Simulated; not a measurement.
# Ba2Si2Zn2, a composed functional: a self-consistent calculation at fixed positions

Program: an electronic-structure code (development build), plane waves with its own PAW datasets. The cell is strained, with displaced atoms. It was generated, and needn't be a real material.

## Input

Lengths are in Å, energies in eV and positions fractional. Keys for the starting density, mixing and convergence are left out.

```yaml
crystal:
  lattice:
    - [2.079153, 3.598716, -0.040486]
    - [-2.256954, 3.70137, -0.064907]
    - [0.053902, -0.134306, 10.27463]
  atoms:
    - { symbol: Ba, position: [0.000238, 0.00466, 0.006533] }
    - { symbol: Ba, position: [0.002229, 0.005475, 0.501311] }
    - { symbol: Si, position: [0.33603, 0.330811, 0.251858] }
    - { symbol: Si, position: [0.649464, 0.685786, 0.755029] }
    - { symbol: Zn, position: [0.341378, 0.333487, 0.757353] }
    - { symbol: Zn, position: [0.675612, 0.659816, 0.245857] }
kpoints:
  mp_grid: { grid: [5, 5, 2], shift: [0.0, 0.0, 0.0] }
magnetization:
  spin_polarized: false
scf:
  occupations: { method: fermi_dirac }
  lower_state_search: "off"
hamiltonian:
  pseudopotentials: { kind: paw }
  xc: { exchange: slater, correlation: lda }
basis:
  ecutwfc: 420
```

## Result

- Free energy: -19271.1630 eV per cell, -3211.8605 eV per atom (its zero depends on the PAW datasets)
- Energy extrapolated to zero smearing: -19271.1037 eV per cell
- Valence electrons: 52
- k-points at the start of the run: 26
- Spin: not polarised

Electrons near each atom are the smooth valence density's integral over a sphere (radii in Å: Ba 1.40, Si 1.40, Zn 1.40). The spheres may overlap, only waves up to 11 Å⁻¹ are summed, and the values aren't ionic charges.

| Atom | Electrons |
|---|---|
| Ba 1 | 7.36 |
| Ba 2 | 7.36 |
| Si 3 | 3.25 |
| Si 4 | 3.22 |
| Zn 5 | 11.39 |
| Zn 6 | 11.41 |

Long-wave Fourier components of the smooth valence density, as the integral over the cell of the density times exp(-iG·r), in electrons:

| h k l | d, Å | Re | Im |
|---|---|---|---|
| 0 0 1 | 10.271 | 0.91 | -0.30 |
| 0 0 2 | 5.136 | -13.2 | 0.01 |
| 0 1 0 | 3.805 | -1.70 | -0.43 |
| 1 0 0 | 3.649 | -1.86 | 0.33 |
| 1 1 0 | 3.646 | -1.43 | -0.07 |
| 0 1 -1 | 3.595 | -13.0 | -0.43 |
| 0 1 1 | 3.542 | 12.3 | 0.28 |
| 1 1 -1 | 3.466 | 12.8 | -0.18 |
| 1 0 -1 | 3.444 | -13.4 | 1.07 |
| 1 0 1 | 3.433 | 12.7 | -1.12 |
| 0 0 3 | 3.424 | -2.07 | -0.34 |
| 1 1 1 | 3.407 | -13.4 | 0.55 |
| 0 1 -2 | 3.091 | 16.1 | 0.44 |
| 0 1 2 | 3.025 | 17.7 | -0.64 |

This state isn't known to be the ground state.
